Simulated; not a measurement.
# Co4Cu4Se4Hg4, r2SCAN: a self-consistent calculation at fixed positions

Program: an electronic-structure code (development build), plane waves with its own PAW datasets. The cell is a known structure type with other elements put in, at an estimated volume. It was generated, and needn't be a real material.

## Input

Lengths are in Å, energies in eV and positions fractional. Keys for the starting density, mixing and convergence are left out.

```yaml
crystal:
  lattice:
    - [9.50731627, 0.0, 0.0]
    - [0.0, 4.01877739, 0.0]
    - [0.0, 0.0, 8.62657767]
  atoms:
    - { symbol: Co, position: [0.25, 0.0, 0.4623] }
    - { symbol: Co, position: [0.75, 0.0, 0.5377] }
    - { symbol: Cu, position: [0.0925, 0.0, 0.2163] }
    - { symbol: Cu, position: [0.4075, 0.0, 0.2163] }
    - { symbol: Cu, position: [0.5925, 0.0, 0.7837] }
    - { symbol: Cu, position: [0.9075, 0.0, 0.7837] }
    - { symbol: Co, position: [0.25, 0.0, 0.0188] }
    - { symbol: Co, position: [0.75, 0.0, 0.9812] }
    - { symbol: Se, position: [0.0078, 0.5, 0.7659] }
    - { symbol: Se, position: [0.4922, 0.5, 0.7659] }
    - { symbol: Se, position: [0.5078, 0.5, 0.2341] }
    - { symbol: Se, position: [0.9922, 0.5, 0.2341] }
    - { symbol: Hg, position: [0.25, 0.5, 0.78217] }
    - { symbol: Hg, position: [0.75, 0.5, 0.21783] }
    - { symbol: Hg, position: [0.0, 0.5, 0.5] }
    - { symbol: Hg, position: [0.5, 0.5, 0.5] }
kpoints:
  mp_grid: { grid: [2, 5, 2], shift: [0.5, 0.0, 0.5] }
magnetization:
  spin_polarized: false
scf:
  occupations: { method: fermi_dirac }
  lower_state_search: "off"
hamiltonian:
  pseudopotentials: { kind: paw }
  xc: r2scan
basis:
  ecutwfc: 500
```

## Result

- Free energy: -124254.0864 eV per cell, -7765.8804 eV per atom (its zero depends on the PAW datasets)
- Energy extrapolated to zero smearing: -124253.5707 eV per cell
- Valence electrons: 288
- k-points at the start of the run: 3
- Spin: not polarised

Electrons near each atom are the smooth valence density's integral over a sphere (radii in Å: Co 1.39, Cu 1.40, Se 1.40, Hg 1.40). The spheres may overlap, only waves up to 11 Å⁻¹ are summed, and the values aren't ionic charges.

| Atom | Electrons |
|---|---|
| Co 1 | 16.09 |
| Co 2 | 16.09 |
| Cu 3 | 18.90 |
| Cu 4 | 18.90 |
| Cu 5 | 18.90 |
| Cu 6 | 18.90 |
| Co 7 | 16.30 |
| Co 8 | 16.30 |
| Se 9 | 15.64 |
| Se 10 | 15.64 |
| Se 11 | 15.64 |
| Se 12 | 15.64 |
| Hg 13 | 18.87 |
| Hg 14 | 18.87 |
| Hg 15 | 18.88 |
| Hg 16 | 18.88 |

Long-wave Fourier components of the smooth valence density, as its integral over the cell times exp(-iG·r), in electrons:

| h k l | d, Å | Re | Im |
|---|---|---|---|
| 0 0 1 | 8.627 | -7.76 | 0.00 |
| 1 0 1 | 6.389 | -11.8 | 0.00 |
| 1 0 -1 | 6.389 | 11.8 | 0.00 |
| 2 0 0 | 4.754 | 20.5 | 0.00 |
| 0 0 2 | 4.313 | -54.7 | 0.00 |
| 2 0 1 | 4.163 | -27.0 | 0.00 |
| 2 0 -1 | 4.163 | -27.0 | 0.00 |
| 0 1 0 | 4.019 | 10.7 | 0.00 |
| 1 0 2 | 3.928 | 3.90 | 0.00 |
| 1 0 -2 | 3.928 | -3.90 | 0.00 |
| 0 1 1 | 3.643 | 31.8 | 0.00 |
| 0 1 -1 | 3.643 | 31.8 | 0.00 |
| 1 1 1 | 3.402 | -71.6 | 0.00 |
| 1 1 -1 | 3.402 | 71.6 | 0.00 |

This state isn't known to be the ground state.
